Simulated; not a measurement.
# P8Pa6, r2SCAN: a self-consistent calculation at fixed positions

Program: an electronic-structure code (development build), plane waves with its own PAW datasets. The cell is strained, with displaced atoms. It was generated, and needn't be a real material.

## Input

Lengths are in Å, energies in eV and positions fractional. Keys for the starting density, mixing and convergence are left out.

```yaml
crystal:
  lattice:
    - [-4.226593, 4.225893, 4.232422]
    - [4.214932, -4.203096, 4.197964]
    - [4.22367, 4.200172, -4.209625]
  atoms:
    - { symbol: P, position: [0.119995, 0.160452, 0.166587] }
    - { symbol: P, position: [0.826223, 0.462575, 0.980941] }
    - { symbol: P, position: [0.516359, 0.021616, 0.340934] }
    - { symbol: P, position: [0.049183, 0.900512, 0.543976] }
    - { symbol: P, position: [0.398372, 0.614397, 0.033368] }
    - { symbol: P, position: [0.668032, 0.651678, 0.642577] }
    - { symbol: P, position: [0.013858, 0.336925, 0.479244] }
    - { symbol: P, position: [0.475833, 0.004372, 0.829804] }
    - { symbol: Pa, position: [0.263949, 0.666479, 0.374156] }
    - { symbol: Pa, position: [0.413193, 0.287247, 0.69841] }
    - { symbol: Pa, position: [0.810156, 0.937803, 0.212024] }
    - { symbol: Pa, position: [0.137932, 0.746885, 0.8887] }
    - { symbol: Pa, position: [0.563665, 0.343737, 0.242908] }
    - { symbol: Pa, position: [0.908632, 0.165225, 0.777796] }
kpoints:
  mp_grid: { grid: [3, 3, 3], shift: [0.5, 0.0, 0.0] }
magnetization:
  spin_polarized: false
scf:
  occupations: { method: fermi_dirac }
  lower_state_search: "off"
hamiltonian:
  pseudopotentials: { kind: paw }
  xc: r2scan
basis:
  ecutwfc: 500
```

## Result

- Free energy: -88032.4299 eV per cell, -6288.0307 eV per atom (its zero depends on the PAW datasets)
- Energy extrapolated to zero smearing: -88032.1254 eV per cell
- Valence electrons: 118
- k-points at the start of the run: 14
- Spin: not polarised

Electrons near each atom are the smooth valence density's integral over a sphere (radii in Å: P 1.39, Pa 1.40). The spheres may overlap, only waves up to 11 Å⁻¹ are summed, and the values aren't ionic charges.

| Atom | Electrons |
|---|---|
| P 1 | 4.88 |
| P 2 | 4.90 |
| P 3 | 4.89 |
| P 4 | 4.85 |
| P 5 | 4.98 |
| P 6 | 4.61 |
| P 7 | 4.87 |
| P 8 | 4.77 |
| Pa 9 | 9.65 |
| Pa 10 | 9.80 |
| Pa 11 | 9.98 |
| Pa 12 | 9.75 |
| Pa 13 | 9.71 |
| Pa 14 | 9.71 |

Long-wave Fourier components of the smooth valence density, as the integral over the cell of the density times exp(-iG·r), in electrons:

| h k l | d, Å | Re | Im |
|---|---|---|---|
| 1 0 0 | 5.976 | -0.64 | -3.91 |
| 1 0 -1 | 5.972 | -1.24 | -2.95 |
| 1 -1 0 | 5.965 | -1.72 | 0.65 |
| 0 0 1 | 5.960 | 1.31 | -0.98 |
| 0 1 0 | 5.956 | 3.31 | -4.27 |
| 0 1 -1 | 5.944 | -5.11 | 2.39 |
| 1 -1 -1 | 4.219 | -7.67 | -0.91 |
| 1 1 -1 | 4.215 | -3.76 | 2.01 |
| 1 -1 1 | 4.213 | 2.31 | -3.22 |
| 2 0 -1 | 3.452 | 4.64 | -5.67 |
| 2 -1 -1 | 3.451 | -7.51 | 9.88 |
| 2 -1 0 | 3.450 | -4.65 | 20.2 |
| 1 0 1 | 3.445 | 5.49 | 7.00 |
| 1 1 0 | 3.445 | 14.6 | 10.3 |

This state isn't known to be the ground state.
